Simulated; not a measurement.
# Mo2O8Ca2, r2SCAN: a self-consistent calculation at fixed positions

Program: an electronic-structure code (development build), plane waves with its own PAW datasets. The cell is a known structure type with other elements put in, at an estimated volume. It was generated, and needn't be a real material.

## Input

Lengths are in Å, energies in eV and positions fractional. Keys for the starting density, mixing and convergence are left out.

```yaml
crystal:
  lattice:
    - [5.220562, 0.0, 0.0]
    - [0.0, 5.37073, 0.0]
    - [-0.577079, 0.0, 5.002867]
  atoms:
    - { symbol: Mo, position: [0.25, 0.3069, 0.0] }
    - { symbol: Mo, position: [0.75, 0.6931, 0.0] }
    - { symbol: O, position: [0.4965, 0.4348, 0.2688] }
    - { symbol: O, position: [0.0035, 0.4348, 0.7312] }
    - { symbol: O, position: [0.5035, 0.5652, 0.7312] }
    - { symbol: O, position: [0.9965, 0.5652, 0.2688] }
    - { symbol: O, position: [0.0997, 0.0868, 0.2534] }
    - { symbol: O, position: [0.4003, 0.0868, 0.7466] }
    - { symbol: O, position: [0.9003, 0.9132, 0.7466] }
    - { symbol: O, position: [0.5997, 0.9132, 0.2534] }
    - { symbol: Ca, position: [0.25, 0.7656, 0.5] }
    - { symbol: Ca, position: [0.75, 0.2344, 0.5] }
kpoints:
  mp_grid: { grid: [4, 4, 4], shift: [0.5, 0.5, 0.5] }
magnetization:
  spin_polarized: false
scf:
  occupations: { method: gaussian, width: 0.2115 }
  lower_state_search: "off"
hamiltonian:
  pseudopotentials: { kind: paw }
  xc: r2scan
basis:
  ecutwfc: 500
```

## Result

- Free energy: -18132.1210 eV per cell, -1511.0101 eV per atom (its zero depends on the PAW datasets)
- Energy extrapolated to zero smearing: -18132.1210 eV per cell
- Valence electrons: 96
- k-points at the start of the run: 16
- Spin: not polarised

Electrons near each atom are the smooth valence density's integral over a sphere (radii in Å: Mo 1.40, O 0.95, Ca 1.40). The spheres may overlap, only waves up to 11 Å⁻¹ are summed, and the values aren't ionic charges.

| Atom | Electrons |
|---|---|
| Mo 1 | 13.02 |
| Mo 2 | 13.02 |
| O 3 | 5.79 |
| O 4 | 5.79 |
| O 5 | 5.79 |
| O 6 | 5.79 |
| O 7 | 5.63 |
| O 8 | 5.63 |
| O 9 | 5.63 |
| O 10 | 5.63 |
| Ca 11 | 9.15 |
| Ca 12 | 9.15 |

Long-wave Fourier components of the smooth valence density, as its integral over the cell times exp(-iG·r), in electrons:

| h k l | d, Å | Re | Im |
|---|---|---|---|
| 0 1 0 | 5.371 | -7.36 | 0.00 |
| 0 0 1 | 5.003 | 2.67 | 0.00 |
| 1 1 0 | 3.731 | -9.90 | 0.00 |
| 1 -1 0 | 3.731 | 9.90 | 0.00 |
| 0 1 1 | 3.661 | -5.59 | 0.00 |
| 0 1 -1 | 3.661 | -5.59 | 0.00 |
| 1 1 -1 | 3.116 | -25.6 | 0.00 |
| 1 -1 -1 | 3.116 | 25.6 | 0.00 |
| 1 1 1 | 2.879 | -24.5 | 0.00 |
| 1 -1 1 | 2.879 | 24.5 | 0.00 |
| 0 2 0 | 2.685 | -1.20 | 0.00 |
| 2 0 0 | 2.593 | -1.46 | 0.00 |
| 0 0 2 | 2.501 | -9.22 | 0.00 |
| 2 0 -1 | 2.418 | 9.55 | 0.00 |

This state isn't known to be the ground state.
